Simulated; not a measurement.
# Hf4, a composed functional: a self-consistent calculation at fixed positions

Program: an electronic-structure code (development build), plane waves with its own PAW datasets. The cell is strained, with displaced atoms. It was generated, and needn't be a real material.

## Input

Lengths are in Å, energies in eV and positions fractional. Keys for the starting density, mixing and convergence are left out.

```yaml
crystal:
  lattice:
    - [-4.427367, -0.036838, 0.068386]
    - [-0.068386, 0.014115, 4.406795]
    - [-2.211038, 4.481892, 2.251705]
  atoms:
    - { symbol: Hf, position: [0.022744, 0.994366, 0.99369] }
    - { symbol: Hf, position: [0.479877, 0.495943, 0.998022] }
    - { symbol: Hf, position: [0.291447, 0.769922, 0.45172] }
    - { symbol: Hf, position: [0.74242, 0.215711, 0.481734] }
kpoints:
  mp_grid: { grid: [5, 5, 4], shift: [0.0, 0.0, 0.0] }
magnetization:
  spin_polarized: false
scf:
  occupations: { method: tetrahedron }
  lower_state_search: "off"
hamiltonian:
  pseudopotentials: { kind: paw }
  xc: { exchange: r2scan, correlation: pbe }
basis:
  ecutwfc: 500
```

## Result

- Free energy: -62922.7342 eV per cell, -15730.6836 eV per atom (its zero depends on the PAW datasets)
- Valence electrons: 104
- k-points at the start of the run: 51
- Spin: not polarised

Electrons near each atom are the smooth valence density's integral over a sphere (radii in Å: Hf 1.40). The spheres may overlap, only waves up to 11 Å⁻¹ are summed, and the values aren't ionic charges.

| Atom | Electrons |
|---|---|
| Hf 1 | 24.02 |
| Hf 2 | 24.03 |
| Hf 3 | 24.04 |
| Hf 4 | 24.02 |

Long-wave Fourier components of the smooth valence density, as its integral over the cell times exp(-iG·r), in electrons:

| h k l | d, Å | Re | Im |
|---|---|---|---|
| 0 0 1 | 4.493 | 1.10 | -7.81 |
| 1 0 0 | 3.997 | -6.30 | -4.85 |
| 0 1 1 | 3.966 | -3.05 | -0.03 |
| 0 1 0 | 3.945 | 6.88 | 0.53 |
| 1 0 1 | 3.944 | 2.52 | -4.68 |
| 1 1 1 | 3.172 | 1.07 | -3.46 |
| 1 -1 0 | 3.075 | 0.01 | 3.97 |
| 1 1 0 | 2.600 | 60.5 | -1.12 |
| 1 1 2 | 2.582 | 59.6 | 13.0 |
| 1 -1 -1 | 2.557 | 59.0 | -12.8 |
| 1 -1 1 | 2.518 | 60.3 | 1.37 |
| 1 0 -1 | 2.500 | 6.87 | -6.73 |
| 0 1 2 | 2.485 | -0.58 | 0.70 |
| 0 1 -1 | 2.469 | -7.66 | 1.02 |

This state isn't known to be the ground state.
